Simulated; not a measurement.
# Si6Zr3Cu4, a composed functional: a self-consistent calculation at fixed positions

Program: an electronic-structure code (development build), plane waves with its own PAW datasets. The cell is strained, with displaced atoms. It was generated, and needn't be a real material.

## Input

Lengths are in Å, energies in eV and positions fractional. Keys for the starting density, mixing and convergence are left out.

```yaml
crystal:
  lattice:
    - [0.045091, 3.699756, -0.071743]
    - [3.786218, 0.045091, -0.032935]
    - [2.03999, 2.143265, -14.322233]
  atoms:
    - { symbol: Si, position: [0.860347, 0.881985, 0.278297] }
    - { symbol: Si, position: [0.122827, 0.130738, 0.711437] }
    - { symbol: Zr, position: [0.028458, 0.003652, 0.008829] }
    - { symbol: Si, position: [0.688891, 0.230917, 0.502774] }
    - { symbol: Si, position: [0.258927, 0.719787, 0.518772] }
    - { symbol: Si, position: [0.475317, 0.474162, 0.081624] }
    - { symbol: Si, position: [0.515045, 0.536377, 0.913586] }
    - { symbol: Cu, position: [0.646044, 0.028985, 0.816885] }
    - { symbol: Cu, position: [0.059557, 0.58694, 0.823459] }
    - { symbol: Cu, position: [0.418133, 0.887637, 0.182863] }
    - { symbol: Cu, position: [0.959464, 0.395184, 0.192279] }
    - { symbol: Zr, position: [0.352578, 0.346782, 0.352338] }
    - { symbol: Zr, position: [0.653981, 0.644167, 0.648437] }
kpoints:
  mp_grid: { grid: [5, 5, 2], shift: [0.0, 0.0, 0.5] }
magnetization:
  spin_polarized: false
scf:
  occupations: { method: fermi_dirac }
  lower_state_search: "off"
hamiltonian:
  pseudopotentials: { kind: paw }
  xc:
    exchange: { pbe: { weight: 1.0, kappa: 0.714, mu: 0.1587 } }
    correlation: pbe
basis:
  ecutwfc: 420
```

## Result

- Free energy: -42582.1333 eV per cell, -3275.5487 eV per atom (its zero depends on the PAW datasets)
- Energy extrapolated to zero smearing: -42582.0831 eV per cell
- Valence electrons: 136
- k-points at the start of the run: 25
- Spin: not polarised

Electrons near each atom are the smooth valence density's integral over a sphere (radii in Å: Si 1.40, Zr 1.40, Cu 1.40). The spheres may overlap, only waves up to 11 Å⁻¹ are summed, and the values aren't ionic charges.

| Atom | Electrons |
|---|---|
| Si 1 | 3.82 |
| Si 2 | 3.68 |
| Zr 3 | 10.03 |
| Si 4 | 3.41 |
| Si 5 | 3.47 |
| Si 6 | 3.73 |
| Si 7 | 3.88 |
| Cu 8 | 19.17 |
| Cu 9 | 19.11 |
| Cu 10 | 19.12 |
| Cu 11 | 19.17 |
| Zr 12 | 10.02 |
| Zr 13 | 10.25 |

Long-wave Fourier components of the smooth valence density, as its integral over the cell times exp(-iG·r), in electrons:

| h k l | d, Å | Re | Im |
|---|---|---|---|
| 0 0 1 | 14.261 | 25.4 | -0.78 |
| 0 0 2 | 7.130 | -40.3 | 0.10 |
| 0 0 3 | 4.753 | -40.5 | 4.34 |
| 0 1 1 | 3.760 | -2.01 | 5.37 |
| 0 1 0 | 3.744 | -0.95 | 5.62 |
| 1 0 1 | 3.684 | -4.74 | 1.87 |
| 1 0 0 | 3.649 | 3.44 | 1.83 |
| 0 0 4 | 3.565 | -7.43 | -1.64 |
| 0 1 2 | 3.537 | 11.3 | -3.12 |
| 0 1 -1 | 3.497 | 21.3 | 1.43 |
| 1 0 2 | 3.491 | 1.52 | -0.82 |
| 1 0 -1 | 3.402 | 27.6 | -2.95 |
| 0 1 3 | 3.178 | -5.42 | -11.8 |
| 1 0 3 | 3.158 | -6.69 | -1.21 |

This state isn't known to be the ground state.
